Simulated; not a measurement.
# Cd2Se2, PBE: a self-consistent calculation at fixed positions

Program: an electronic-structure code (development build), plane waves with its own PAW datasets. The cell matches entry 9008863 of the Crystallography Open Database, at 0.977 times its volume per atom.

## Input

Lengths are in Å, energies in eV and positions fractional. Keys for the starting density, mixing and convergence are left out.

```yaml
crystal:
  lattice:
    - [4.26601, 0.0, 0.0]
    - [-2.133005, 3.694474, 0.0]
    - [0.0, 0.0, 6.96451]
  atoms:
    - { symbol: Cd, position: [0.33333, 0.66667, 0.0] }
    - { symbol: Cd, position: [0.66666, 0.33333, 0.5] }
    - { symbol: Se, position: [0.33333, 0.66667, 0.385] }
    - { symbol: Se, position: [0.66666, 0.33333, 0.885] }
kpoints:
  mp_grid: { grid: [5, 5, 3], shift: [0.0, 0.0, 0.5] }
magnetization:
  spin_polarized: false
scf:
  occupations: { method: fermi_dirac }
  lower_state_search: "off"
hamiltonian:
  pseudopotentials: { kind: paw }
  xc: pbe
basis:
  ecutwfc: 420
```

## Result

- Free energy: -27449.4412 eV per cell, -6862.3603 eV per atom (its zero depends on the PAW datasets)
- Energy extrapolated to zero smearing: -27449.4411 eV per cell
- Valence electrons: 72
- k-points at the start of the run: 10
- Spin: not polarised

Electrons near each atom are the smooth valence density's integral over a sphere (radii in Å: Cd 1.40, Se 1.40). The spheres may overlap, only waves up to 11 Å⁻¹ are summed, and the values aren't ionic charges.

| Atom | Electrons |
|---|---|
| Cd 1 | 18.80 |
| Cd 2 | 18.80 |
| Se 3 | 15.17 |
| Se 4 | 15.17 |

Long-wave Fourier components of the smooth valence density, as its integral over the cell times exp(-iG·r), in electrons:

| h k l | d, Å | Re | Im |
|---|---|---|---|
| 1 0 0 | 3.695 | -27.4 | 0.00 |
| 1 -1 0 | 3.695 | -27.4 | 0.00 |
| 0 1 0 | 3.695 | -27.4 | 0.00 |
| 0 0 2 | 3.482 | 32.3 | 23.7 |
| 1 0 1 | 3.264 | -13.2 | -9.60 |
| 1 0 -1 | 3.264 | 13.2 | -9.60 |
| 1 -1 1 | 3.264 | 13.2 | 9.60 |
| 1 -1 -1 | 3.264 | -13.2 | 9.60 |
| 0 1 1 | 3.264 | 13.2 | 9.60 |
| 0 1 -1 | 3.264 | -13.2 | 9.60 |
| 0 1 2 | 2.534 | -13.1 | -9.54 |
| 0 1 -2 | 2.534 | -13.1 | 9.54 |
| 1 0 2 | 2.534 | -13.1 | -9.54 |
| 1 0 -2 | 2.534 | -13.1 | 9.54 |

This state isn't known to be the ground state.
